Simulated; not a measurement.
# Cd2Ba4, r2SCAN: a self-consistent calculation at fixed positions

Program: an electronic-structure code (development build), plane waves with its own PAW datasets. The cell is strained, with displaced atoms. It was generated, and needn't be a real material.

## Input

Lengths are in Å, energies in eV and positions fractional. Keys for the starting density, mixing and convergence are left out.

```yaml
crystal:
  lattice:
    - [0.099736, 8.587081, 0.09686]
    - [4.368143, 0.049868, -0.007283]
    - [2.221961, 2.085546, -7.607109]
  atoms:
    - { symbol: Cd, position: [0.012877, 0.970349, 0.017326] }
    - { symbol: Cd, position: [0.496835, 0.018406, 0.986869] }
    - { symbol: Ba, position: [0.183886, 0.356831, 0.262796] }
    - { symbol: Ba, position: [0.682999, 0.338671, 0.236854] }
    - { symbol: Ba, position: [0.325058, 0.586835, 0.750839] }
    - { symbol: Ba, position: [0.822811, 0.628168, 0.75715] }
kpoints:
  mp_grid: { grid: [2, 4, 3], shift: [0.5, 0.5, 0.5] }
magnetization:
  spin_polarized: false
scf:
  occupations: { method: fermi_dirac }
  lower_state_search: "off"
hamiltonian:
  pseudopotentials: { kind: paw }
  xc: r2scan
basis:
  ecutwfc: 500
```

## Result

- Free energy: -40395.7514 eV per cell, -6732.6252 eV per atom (its zero depends on the PAW datasets)
- Energy extrapolated to zero smearing: -40395.6844 eV per cell
- Valence electrons: 80
- k-points at the start of the run: 12
- Spin: not polarised

Electrons near each atom are the smooth valence density's integral over a sphere (radii in Å: Cd 1.40, Ba 1.40). The spheres may overlap, only waves up to 11 Å⁻¹ are summed, and the values aren't ionic charges.

| Atom | Electrons |
|---|---|
| Cd 1 | 18.74 |
| Cd 2 | 18.76 |
| Ba 3 | 7.34 |
| Ba 4 | 7.34 |
| Ba 5 | 7.34 |
| Ba 6 | 7.34 |

Long-wave Fourier components of the smooth valence density, as its integral over the cell times exp(-iG·r), in electrons:

| h k l | d, Å | Re | Im |
|---|---|---|---|
| 1 0 0 | 8.312 | -0.21 | -1.87 |
| 0 0 1 | 7.626 | 37.8 | -0.45 |
| 1 0 1 | 6.487 | -0.66 | -3.99 |
| 1 0 -1 | 5.027 | -0.23 | 2.80 |
| 0 1 1 | 4.203 | 16.7 | -1.29 |
| 0 1 0 | 4.194 | 17.4 | -0.98 |
| 2 0 0 | 4.156 | 18.4 | -1.32 |
| 2 0 1 | 4.107 | 15.0 | -1.40 |
| 1 1 1 | 3.894 | 0.07 | -0.64 |
| 1 0 2 | 3.851 | 0.75 | -6.59 |
| 1 -1 0 | 3.820 | 0.42 | -5.65 |
| 0 0 2 | 3.813 | 11.3 | -0.34 |
| 1 1 0 | 3.674 | -0.37 | 4.63 |
| 1 -1 -1 | 3.622 | -0.45 | -5.57 |

This state isn't known to be the ground state.
